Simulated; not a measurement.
# TmSi2Ru2, PBE: a self-consistent calculation at fixed positions

Program: an electronic-structure code (development build), plane waves with its own PAW datasets. The cell is disordered. It was generated, and needn't be a real material.

## Input

Lengths are in Å, energies in eV and positions fractional. Keys for the starting density, mixing and convergence are left out.

```yaml
crystal:
  lattice:
    - [4.509326, 0.456033, -0.65786]
    - [-0.241719, 4.76397, 0.213403]
    - [0.242497, 0.267661, 4.240355]
  atoms:
    - { symbol: Tm, position: [0.266003, 0.635053, 0.717046] }
    - { symbol: Si, position: [0.789452, 0.695966, 0.044617] }
    - { symbol: Si, position: [0.750449, 0.469552, 0.511452] }
    - { symbol: Ru, position: [0.442026, 0.105491, 0.018596] }
    - { symbol: Ru, position: [0.768292, 0.979696, 0.529455] }
kpoints:
  mp_grid: { grid: [4, 4, 4], shift: [0.0, 0.0, 0.5] }
magnetization:
  spin_polarized: false
scf:
  occupations: { method: fermi_dirac }
  lower_state_search: "off"
hamiltonian:
  pseudopotentials: { kind: paw }
  xc: pbe
basis:
  ecutwfc: 420
```

## Result

- Free energy: -25937.8198 eV per cell, -5187.5640 eV per atom (its zero depends on the PAW datasets)
- Energy extrapolated to zero smearing: -25937.6219 eV per cell
- Valence electrons: 63
- k-points at the start of the run: 32
- Spin: not polarised

Electrons near each atom are the smooth valence density's integral over a sphere (radii in Å: Tm 1.40, Si 1.40, Ru 1.40). The spheres may overlap, only waves up to 11 Å⁻¹ are summed, and the values aren't ionic charges.

| Atom | Electrons |
|---|---|
| Tm 1 | 21.27 |
| Si 2 | 3.80 |
| Si 3 | 3.91 |
| Ru 4 | 15.02 |
| Ru 5 | 15.38 |

Long-wave Fourier components of the smooth valence density, as the integral over the cell of the density times exp(-iG·r), in electrons:

| h k l | d, Å | Re | Im |
|---|---|---|---|
| 0 1 0 | 4.742 | 7.10 | 9.99 |
| 1 0 0 | 4.559 | -11.8 | -6.22 |
| 0 0 1 | 4.217 | -3.79 | 18.6 |
| 1 1 0 | 3.375 | 2.18 | 22.0 |
| 0 1 1 | 3.336 | -11.7 | -18.6 |
| 1 0 -1 | 3.237 | -24.1 | -10.0 |
| 1 -1 0 | 3.204 | -13.2 | 11.2 |
| 0 1 -1 | 2.994 | 13.3 | 0.93 |
| 1 0 1 | 2.971 | 3.94 | -9.97 |
| 1 -1 -1 | 2.733 | 9.34 | -8.54 |
| 1 1 1 | 2.653 | -20.7 | 5.74 |
| 1 1 -1 | 2.618 | -1.38 | -19.6 |
| 1 -1 1 | 2.401 | -15.3 | -23.7 |
| 0 2 0 | 2.371 | 7.24 | -18.7 |

This state isn't known to be the ground state. Spin polarisation was switched off, and a magnetic state may lie much lower.
